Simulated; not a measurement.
# K4Sb2Cd2, r2SCAN: a self-consistent calculation at fixed positions

Program: an electronic-structure code (development build), plane waves with its own PAW datasets. The cell is a known structure type with other elements put in, then strained and with its atoms displaced. It was generated, and needn't be a real material.

## Input

Lengths are in Å, energies in eV and positions fractional. Keys for the starting density, mixing and convergence are left out.

```yaml
crystal:
  lattice:
    - [-6.536727, 0.05843, -0.017379]
    - [0.053655, -4.214123, 5.446379]
    - [-0.024173, 4.373994, 5.571912]
  atoms:
    - { symbol: K, position: [0.726355, 0.296005, 0.028913] }
    - { symbol: K, position: [0.275192, 0.018663, 0.277617] }
    - { symbol: K, position: [0.776987, 0.986967, 0.667885] }
    - { symbol: K, position: [0.228629, 0.639947, 0.983399] }
    - { symbol: Sb, position: [0.769692, 0.79598, 0.202371] }
    - { symbol: Sb, position: [0.258442, 0.20958, 0.781129] }
    - { symbol: Cd, position: [0.010204, 0.529241, 0.503844] }
    - { symbol: Cd, position: [0.529191, 0.490257, 0.52089] }
kpoints:
  mp_grid: { grid: [3, 3, 3], shift: [0.5, 0.5, 0.0] }
magnetization:
  spin_polarized: false
scf:
  occupations: { method: fermi_dirac }
  lower_state_search: "off"
hamiltonian:
  pseudopotentials: { kind: paw }
  xc: r2scan
basis:
  ecutwfc: 500
```

## Result

- Free energy: -35707.1304 eV per cell, -4463.3913 eV per atom (its zero depends on the PAW datasets)
- Energy extrapolated to zero smearing: -35707.0556 eV per cell
- Valence electrons: 106
- k-points at the start of the run: 14
- Spin: not polarised

Electrons near each atom are the smooth valence density's integral over a sphere (radii in Å: K 1.40, Sb 1.40, Cd 1.40). The spheres may overlap, only waves up to 11 Å⁻¹ are summed, and the values aren't ionic charges.

| Atom | Electrons |
|---|---|
| K 1 | 7.83 |
| K 2 | 7.83 |
| K 3 | 7.82 |
| K 4 | 7.82 |
| Sb 5 | 13.07 |
| Sb 6 | 13.07 |
| Cd 7 | 18.65 |
| Cd 8 | 18.65 |

Long-wave Fourier components of the smooth valence density, as its integral over the cell times exp(-iG·r), in electrons:

| h k l | d, Å | Re | Im |
|---|---|---|---|
| 0 0 1 | 6.869 | -19.8 | 1.78 |
| 0 1 0 | 6.677 | -20.8 | 0.43 |
| 1 0 0 | 6.536 | 1.20 | 2.08 |
| 0 1 1 | 5.507 | 45.7 | -6.34 |
| 1 0 1 | 4.761 | 11.7 | -4.46 |
| 1 -1 0 | 4.712 | 12.3 | -7.23 |
| 1 0 -1 | 4.709 | -12.7 | -1.52 |
| 1 1 0 | 4.630 | -12.1 | 8.62 |
| 0 1 -1 | 4.292 | 4.66 | 1.47 |
| 1 -1 -1 | 4.223 | 0.87 | 0.75 |
| 1 1 1 | 4.200 | -0.43 | 2.84 |
| 1 -1 1 | 3.618 | -11.5 | 7.55 |
| 1 1 -1 | 3.558 | 9.50 | -1.55 |
| 0 0 2 | 3.434 | 14.1 | -10.0 |

This state isn't known to be the ground state.
